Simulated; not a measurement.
# Cr2O6Sr2, PBE: a self-consistent calculation at fixed positions

Program: an electronic-structure code (development build), plane waves with its own PAW datasets. The cell is a known structure type with other elements put in, at an estimated volume. It was generated, and needn't be a real material.

## Input

Lengths are in Å, energies in eV and positions fractional. Keys for the starting density, mixing and convergence are left out.

```yaml
crystal:
  lattice:
    - [3.86505436, 0.0, 0.0]
    - [0.0, 3.86505436, 0.0]
    - [0.0, 0.0, 7.73010872]
  atoms:
    - { symbol: Cr, position: [0.0, 0.0, 0.0], spin: 2.0 }
    - { symbol: Cr, position: [0.0, 0.0, 0.5], spin: 2.0 }
    - { symbol: O, position: [0.5, 0.0, 0.0] }
    - { symbol: O, position: [0.5, 0.0, 0.5] }
    - { symbol: O, position: [0.0, 0.5, 0.0] }
    - { symbol: O, position: [0.0, 0.5, 0.5] }
    - { symbol: O, position: [0.0, 0.0, 0.25] }
    - { symbol: O, position: [0.0, 0.0, 0.75] }
    - { symbol: Sr, position: [0.5, 0.5, 0.25] }
    - { symbol: Sr, position: [0.5, 0.5, 0.75] }
kpoints:
  mp_grid: { grid: [5, 5, 3], shift: [0.5, 0.5, 0.0] }
magnetization:
  spin_polarized: true
scf:
  occupations: { method: fermi_dirac }
hamiltonian:
  pseudopotentials: { kind: paw }
  xc: pbe
basis:
  ecutwfc: 420
```

## Result

- Free energy: -17257.6657 eV per cell, -1725.7666 eV per atom (its zero depends on the PAW datasets)
- Energy extrapolated to zero smearing: -17257.5743 eV per cell
- Valence electrons: 84
- k-points at the start of the run: 38 (the crystal's symmetry wasn't imposed)
- Spin: collinear
- Total spin moment of the cell: about 0.0 μB

Electrons near each atom are the smooth valence density's integral over a sphere (radii in Å: Cr 1.40, O 0.95, Sr 1.40). The spheres may overlap, only waves up to 11 Å⁻¹ are summed, and the values aren't ionic charges. The spin moments are the program's own, from other spheres that don't overlap.

| Atom | Electrons | Spin moment, μB |
|---|---|---|
| Cr 1 | 14.46 | -1.52 |
| Cr 2 | 14.46 | 1.52 |
| O 3 | 5.70 | 0.01 |
| O 4 | 5.70 | -0.01 |
| O 5 | 5.70 | 0.01 |
| O 6 | 5.70 | -0.01 |
| O 7 | 5.70 | 0.00 |
| O 8 | 5.70 | 0.00 |
| Sr 9 | 8.07 | 0.00 |
| Sr 10 | 8.07 | 0.00 |

Long-wave Fourier components of the smooth valence density, as its integral over the cell times exp(-iG·r), in electrons:

| h k l | d, Å | Re | Im |
|---|---|---|---|
| 0 0 2 | 3.865 | 19.3 | 0.00 |
| 0 1 0 | 3.865 | 19.3 | 0.00 |
| 1 0 0 | 3.865 | 19.3 | 0.00 |
| 0 1 2 | 2.733 | 17.0 | 0.00 |
| 0 1 -2 | 2.733 | 17.0 | 0.00 |
| 1 0 2 | 2.733 | 17.0 | 0.00 |
| 1 0 -2 | 2.733 | 17.0 | 0.00 |
| 1 1 0 | 2.733 | 17.1 | 0.00 |
| 1 -1 0 | 2.733 | 17.1 | 0.00 |
| 1 1 2 | 2.232 | -12.1 | 0.00 |
| 1 1 -2 | 2.232 | -12.1 | 0.00 |
| 1 -1 2 | 2.232 | -12.1 | 0.00 |
| 1 -1 -2 | 2.232 | -12.1 | 0.00 |
| 0 0 4 | 1.933 | 34.0 | 0.00 |

This state isn't known to be the ground state.
